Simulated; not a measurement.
# Bi2O4ClGd, PBE: a self-consistent calculation at fixed positions

Program: an electronic-structure code (development build), plane waves with its own PAW datasets. The cell is strained, with displaced atoms. It was generated, and needn't be a real material.

## Input

Lengths are in Å, energies in eV and positions fractional. Keys for the starting density, mixing and convergence are left out.

```yaml
crystal:
  lattice:
    - [3.86597, 0.013961, 0.075431]
    - [0.013961, 3.861654, 0.212389]
    - [0.17364, 0.488914, 8.649199]
  atoms:
    - { symbol: Bi, position: [0.512949, 0.503144, 0.719759] }
    - { symbol: Bi, position: [0.491768, 0.503104, 0.282199] }
    - { symbol: O, position: [0.521156, 0.982851, 0.820351] }
    - { symbol: O, position: [0.97389, 0.496014, 0.849573] }
    - { symbol: O, position: [0.49352, 0.020047, 0.164284] }
    - { symbol: O, position: [0.993772, 0.515596, 0.159564] }
    - { symbol: Cl, position: [0.019517, 0.006955, 0.497607] }
    - { symbol: Gd, position: [0.015423, 0.997683, 0.003644] }
kpoints:
  mp_grid: { grid: [5, 5, 2], shift: [0.0, 0.5, 0.5] }
magnetization:
  spin_polarized: false
scf:
  occupations: { method: cold, width: 0.2722 }
  lower_state_search: "off"
hamiltonian:
  pseudopotentials: { kind: paw }
  xc: pbe
basis:
  ecutwfc: 420
```

## Result

- Free energy: -37471.6815 eV per cell, -4683.9602 eV per atom (its zero depends on the PAW datasets)
- Energy extrapolated to zero smearing: -37471.5731 eV per cell
- Valence electrons: 79
- k-points at the start of the run: 25
- Spin: not polarised

Electrons near each atom are the smooth valence density's integral over a sphere (radii in Å: Bi 1.40, O 0.95, Cl 1.28, Gd 1.40). The spheres may overlap, only waves up to 11 Å⁻¹ are summed, and the values aren't ionic charges.

| Atom | Electrons |
|---|---|
| Bi 1 | 12.88 |
| Bi 2 | 12.82 |
| O 3 | 5.74 |
| O 4 | 5.72 |
| O 5 | 5.73 |
| O 6 | 5.74 |
| Cl 7 | 6.21 |
| Gd 8 | 15.98 |

Long-wave Fourier components of the smooth valence density, as its integral over the cell times exp(-iG·r), in electrons:

| h k l | d, Å | Re | Im |
|---|---|---|---|
| 0 0 1 | 8.604 | 16.8 | -0.35 |
| 0 0 2 | 4.302 | -10.7 | -0.57 |
| 1 0 0 | 3.864 | -2.20 | -0.02 |
| 0 1 0 | 3.844 | -2.13 | 0.64 |
| 0 1 1 | 3.664 | 10.0 | 0.41 |
| 1 0 1 | 3.577 | 9.75 | -0.66 |
| 1 0 -1 | 3.474 | 14.5 | 0.86 |
| 0 1 -1 | 3.373 | 10.6 | 0.35 |
| 0 1 2 | 3.039 | 26.8 | -1.72 |
| 1 0 2 | 2.932 | 28.6 | -2.09 |
| 0 0 3 | 2.868 | -1.99 | -1.52 |
| 1 0 -2 | 2.820 | 29.0 | -2.22 |
| 1 1 0 | 2.730 | 9.86 | -1.86 |
| 0 1 -2 | 2.720 | 24.4 | 0.71 |

This state isn't known to be the ground state.
